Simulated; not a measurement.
# As4Sc4Pb3Se3, PBE: a self-consistent calculation at fixed positions

Program: an electronic-structure code (development build), plane waves with its own PAW datasets. The cell is a stack of two films. It was generated, and needn't be a real material.

## Input

Lengths are in Å, energies in eV and positions fractional. Keys for the starting density, mixing and convergence are left out.

```yaml
crystal:
  lattice:
    - [4.038978, -0.005641, -0.063404]
    - [2.014604, 3.659147, -0.076027]
    - [-0.368551, -0.297511, 24.314958]
  atoms:
    - { symbol: As, position: [0.050098, 0.65135, 0.028973] }
    - { symbol: As, position: [0.368473, 0.972392, 0.146062] }
    - { symbol: As, position: [0.703391, 0.322987, 0.263838] }
    - { symbol: As, position: [0.04686, 0.644165, 0.381832] }
    - { symbol: Sc, position: [0.708756, 0.301802, 0.087384] }
    - { symbol: Sc, position: [0.039839, 0.651736, 0.204742] }
    - { symbol: Sc, position: [0.364777, 0.990113, 0.322952] }
    - { symbol: Sc, position: [0.699919, 0.321785, 0.441597] }
    - { symbol: Pb, position: [0.310433, 0.160845, 0.522076] }
    - { symbol: Pb, position: [0.66328, 0.491466, 0.686376] }
    - { symbol: Pb, position: [0.987455, 0.823406, 0.853] }
    - { symbol: Se, position: [0.016343, 0.800687, 0.604242] }
    - { symbol: Se, position: [0.330361, 0.146003, 0.768655] }
    - { symbol: Se, position: [0.650567, 0.492169, 0.935054] }
kpoints:
  mp_grid: { grid: [5, 5, 1], shift: [0.5, 0.5, 0.0] }
magnetization:
  spin_polarized: false
scf:
  occupations: { method: fermi_dirac, width: 0.0312 }
  lower_state_search: "off"
hamiltonian:
  pseudopotentials: { kind: paw }
  xc: pbe
basis:
  ecutwfc: 420
```

## Result

- Free energy: -80103.5034 eV per cell, -5721.6788 eV per atom (its zero depends on the PAW datasets)
- Energy extrapolated to zero smearing: -80103.4916 eV per cell
- Valence electrons: 194
- k-points at the start of the run: 13
- Spin: not polarised

Electrons near each atom are the smooth valence density's integral over a sphere (radii in Å: As 1.40, Sc 1.40, Pb 1.40, Se 1.40). The spheres may overlap, only waves up to 11 Å⁻¹ are summed, and the values aren't ionic charges.

| Atom | Electrons |
|---|---|
| As 1 | 13.84 |
| As 2 | 14.20 |
| As 3 | 14.21 |
| As 4 | 14.20 |
| Sc 5 | 9.52 |
| Sc 6 | 9.51 |
| Sc 7 | 9.50 |
| Sc 8 | 9.50 |
| Pb 9 | 11.98 |
| Pb 10 | 11.86 |
| Pb 11 | 11.84 |
| Se 12 | 14.87 |
| Se 13 | 14.89 |
| Se 14 | 14.74 |

Long-wave Fourier components of the smooth valence density, as its integral over the cell times exp(-iG·r), in electrons:

| h k l | d, Å | Re | Im |
|---|---|---|---|
| 0 0 1 | 24.301 | 1.91 | -11.7 |
| 0 0 2 | 12.150 | -6.51 | -2.32 |
| 0 0 3 | 8.100 | 2.43 | -1.48 |
| 0 0 4 | 6.075 | -5.92 | -3.24 |
| 0 0 5 | 4.860 | 3.98 | 4.40 |
| 0 0 6 | 4.050 | -11.6 | 0.44 |
| 0 1 0 | 3.661 | -10.8 | 3.93 |
| 0 1 -1 | 3.633 | -6.65 | 5.25 |
| 0 1 1 | 3.607 | -12.2 | 10.1 |
| 1 0 0 | 3.541 | 8.63 | 0.38 |
| 1 1 0 | 3.531 | 5.00 | 8.45 |
| 0 1 -2 | 3.529 | -16.6 | 18.6 |
| 1 1 -1 | 3.514 | 6.12 | -3.66 |
| 1 0 -1 | 3.511 | -5.73 | 8.12 |

This state isn't known to be the ground state.
